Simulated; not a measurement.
# GaHGeCa, PBE: a self-consistent calculation at fixed positions

Program: an electronic-structure code (development build), plane waves with its own PAW datasets. The cell is strained, with displaced atoms. It was generated, and needn't be a real material.

## Input

Lengths are in Å, energies in eV and positions fractional. Keys for the starting density, mixing and convergence are left out.

```yaml
crystal:
  lattice:
    - [2.065993, 3.550366, 0.000581]
    - [-2.096431, 3.567939, -0.013447]
    - [0.01622, -0.008589, 4.821846]
  atoms:
    - { symbol: Ga, position: [0.687187, 0.654623, 0.541003] }
    - { symbol: H, position: [0.661674, 0.655581, 0.92254] }
    - { symbol: Ge, position: [0.315628, 0.335002, 0.417836] }
    - { symbol: Ca, position: [0.971345, 0.022955, 0.996542] }
kpoints:
  mp_grid: { grid: [5, 5, 4], shift: [0.5, 0.5, 0.5] }
magnetization:
  spin_polarized: false
scf:
  occupations: { method: fermi_dirac, width: 0.1161 }
  lower_state_search: "off"
hamiltonian:
  pseudopotentials: { kind: paw }
  xc: pbe
basis:
  ecutwfc: 420
```

## Result

- Free energy: -9912.3280 eV per cell, -2478.0820 eV per atom (its zero depends on the PAW datasets)
- Energy extrapolated to zero smearing: -9912.3256 eV per cell
- Valence electrons: 38
- k-points at the start of the run: 50
- Spin: not polarised

Electrons near each atom are the smooth valence density's integral over a sphere (radii in Å: Ga 1.40, H 0.66, Ge 1.40, Ca 1.40). The spheres may overlap, only waves up to 11 Å⁻¹ are summed, and the values aren't ionic charges.

| Atom | Electrons |
|---|---|
| Ga 1 | 12.26 |
| H 2 | 0.66 |
| Ge 3 | 13.14 |
| Ca 4 | 8.45 |

Long-wave Fourier components of the smooth valence density, as its integral over the cell times exp(-iG·r), in electrons:

| h k l | d, Å | Re | Im |
|---|---|---|---|
| 0 0 1 | 4.822 | -12.7 | -2.52 |
| 0 1 0 | 3.606 | -5.21 | -1.31 |
| 1 0 0 | 3.580 | -2.29 | 1.16 |
| 1 1 0 | 3.559 | -5.63 | -0.13 |
| 0 1 -1 | 2.899 | 20.3 | -1.32 |
| 1 0 1 | 2.880 | 4.89 | 2.07 |
| 0 1 1 | 2.877 | 7.84 | 0.76 |
| 1 0 -1 | 2.869 | 18.2 | 0.14 |
| 1 1 -1 | 2.868 | 8.60 | -1.33 |
| 1 1 1 | 2.859 | 20.5 | 1.64 |
| 0 0 2 | 2.411 | 16.1 | 3.95 |
| 1 -1 0 | 2.081 | 18.4 | 0.65 |
| 1 2 0 | 2.069 | 18.7 | 0.51 |
| 2 1 0 | 2.054 | 18.3 | 1.14 |

This state isn't known to be the ground state.
